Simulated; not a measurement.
# Sn4Ce2Li2, r2SCAN: a self-consistent calculation at fixed positions

Program: an electronic-structure code (development build), plane waves with its own PAW datasets. The cell is strained, with displaced atoms. It was generated, and needn't be a real material.

## Input

Lengths are in Å, energies in eV and positions fractional. Keys for the starting density, mixing and convergence are left out.

```yaml
crystal:
  lattice:
    - [4.519982, -0.038481, -0.048939]
    - [2.3382, -9.498497, 0.012866]
    - [0.049809, 0.018697, -4.460716]
  atoms:
    - { symbol: Sn, position: [0.465707, 0.075289, 0.73127] }
    - { symbol: Sn, position: [0.519136, 0.924962, 0.249366] }
    - { symbol: Ce, position: [0.085292, 0.809994, 0.769741] }
    - { symbol: Ce, position: [0.90169, 0.19603, 0.230901] }
    - { symbol: Sn, position: [0.757571, 0.486217, 0.728328] }
    - { symbol: Sn, position: [0.258335, 0.497143, 0.245222] }
    - { symbol: Li, position: [0.335722, 0.361693, 0.750637] }
    - { symbol: Li, position: [0.695034, 0.625131, 0.269672] }
kpoints:
  mp_grid: { grid: [4, 2, 4], shift: [0.5, 0.5, 0.0] }
magnetization:
  spin_polarized: false
scf:
  occupations: { method: fermi_dirac }
  lower_state_search: standard
hamiltonian:
  pseudopotentials: { kind: paw }
  xc: r2scan
basis:
  ecutwfc: 500
```

## Result

- Free energy: -37747.8363 eV per cell, -4718.4795 eV per atom (its zero depends on the PAW datasets)
- Energy extrapolated to zero smearing: -37747.5946 eV per cell
- Valence electrons: 86
- k-points at the start of the run: 16
- Spin: not polarised

Electrons near each atom are the smooth valence density's integral over a sphere (radii in Å: Sn 1.40, Ce 1.40, Li 1.40). The spheres may overlap, only waves up to 11 Å⁻¹ are summed, and the values aren't ionic charges.

| Atom | Electrons |
|---|---|
| Sn 1 | 12.52 |
| Sn 2 | 12.51 |
| Ce 3 | 9.23 |
| Ce 4 | 9.24 |
| Sn 5 | 12.37 |
| Sn 6 | 12.36 |
| Li 7 | 3.15 |
| Li 8 | 3.09 |

Long-wave Fourier components of the smooth valence density, as the integral over the cell of the density times exp(-iG·r), in electrons:

| h k l | d, Å | Re | Im |
|---|---|---|---|
| 0 1 0 | 9.478 | 0.90 | -1.70 |
| 0 2 0 | 4.739 | 22.5 | 2.69 |
| 0 0 1 | 4.460 | -0.79 | -0.16 |
| 1 1 0 | 4.412 | -9.35 | -0.60 |
| 1 0 0 | 4.379 | -10.6 | -0.29 |
| 0 1 -1 | 4.048 | 0.14 | 0.08 |
| 0 1 1 | 4.022 | 1.53 | 0.91 |
| 1 2 0 | 3.705 | -14.4 | -0.77 |
| 1 -1 0 | 3.647 | -14.4 | -1.39 |
| 0 2 -1 | 3.261 | -4.91 | 1.31 |
| 0 2 1 | 3.234 | 0.06 | 0.67 |
| 1 1 1 | 3.168 | 4.61 | 1.33 |
| 1 0 1 | 3.162 | -3.52 | -0.51 |
| 0 3 0 | 3.159 | -19.7 | -1.73 |

This state isn't known to be the ground state. Spin polarisation was switched off, and a magnetic state may lie much lower.
